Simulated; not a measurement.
# ReBr6K2, r2SCAN: a self-consistent calculation at fixed positions

Program: an electronic-structure code (development build), plane waves with its own PAW datasets. The cell is a slab in vacuum. It was generated, and needn't be a real material.

## Input

Lengths are in Å, energies in eV and positions fractional. Keys for the starting density, mixing and convergence are left out.

```yaml
crystal:
  lattice:
    - [7.161388, 0.0, 0.0]
    - [3.601272, -6.192441, 0.0]
    - [0.0, 0.0, 20.08955724]
  atoms:
    - { symbol: Re, position: [0.184684, 0.204137, 0.50626293] }
    - { symbol: Br, position: [0.54019, 0.967755, 0.57554675] }
    - { symbol: Br, position: [0.032866, 0.484866, 0.57689461] }
    - { symbol: Br, position: [0.819048, 0.356447, 0.43387962] }
    - { symbol: Br, position: [0.333428, 0.872027, 0.42310539] }
    - { symbol: Br, position: [0.337, 0.371399, 0.43322006] }
    - { symbol: Br, position: [0.015536, 0.029327, 0.57675163] }
    - { symbol: K, position: [0.495048, 0.495271, 0.57033495] }
    - { symbol: K, position: [0.85168, 0.820136, 0.4332567] }
kpoints:
  mp_grid: { grid: [3, 3, 1], shift: [0.0, 0.0, 0.0] }
magnetization:
  spin_polarized: false
scf:
  occupations: { method: fermi_dirac, width: 0.0379 }
  lower_state_search: "off"
hamiltonian:
  pseudopotentials: { kind: paw }
  xc: r2scan
efield:
  axis: 3
  dipole_correction: true
  amplitude: -0.184
basis:
  ecutwfc: 500
```

## Result

- Free energy: -30730.9966 eV per cell, -3414.5552 eV per atom (its zero depends on the PAW datasets)
- Energy extrapolated to zero smearing: -30730.9604 eV per cell
- Valence electrons: 75
- k-points at the start of the run: 5
- Spin: not polarised

Electrons near each atom are the smooth valence density's integral over a sphere (radii in Å: Re 1.40, Br 1.40, K 1.40). The spheres may overlap, only waves up to 11 Å⁻¹ are summed, and the values aren't ionic charges.

| Atom | Electrons |
|---|---|
| Re 1 | 13.53 |
| Br 2 | 6.09 |
| Br 3 | 6.32 |
| Br 4 | 6.07 |
| Br 5 | 6.08 |
| Br 6 | 6.16 |
| Br 7 | 6.13 |
| K 8 | 7.80 |
| K 9 | 7.79 |

Long-wave Fourier components of the smooth valence density, as the integral over the cell of the density times exp(-iG·r), in electrons:

| h k l | d, Å | Re | Im |
|---|---|---|---|
| 0 0 1 | 20.090 | -67.7 | 1.55 |
| 0 0 2 | 10.045 | 48.5 | -2.36 |
| 0 0 3 | 6.697 | -23.9 | 2.14 |
| 1 1 0 | 6.208 | -8.96 | -7.09 |
| 0 1 0 | 6.192 | 1.55 | -10.7 |
| 1 0 0 | 6.191 | 4.37 | -10.9 |
| 1 1 1 | 5.932 | 9.47 | 7.16 |
| 1 1 -1 | 5.932 | 8.16 | 6.49 |
| 0 1 1 | 5.918 | 0.43 | 10.2 |
| 0 1 -1 | 5.918 | -3.35 | 11.1 |
| 1 0 1 | 5.916 | -3.40 | 10.1 |
| 1 0 -1 | 5.916 | -5.21 | 11.0 |
| 1 1 2 | 5.281 | -9.87 | -7.02 |
| 1 1 -2 | 5.281 | -7.01 | -5.40 |

This state isn't known to be the ground state.
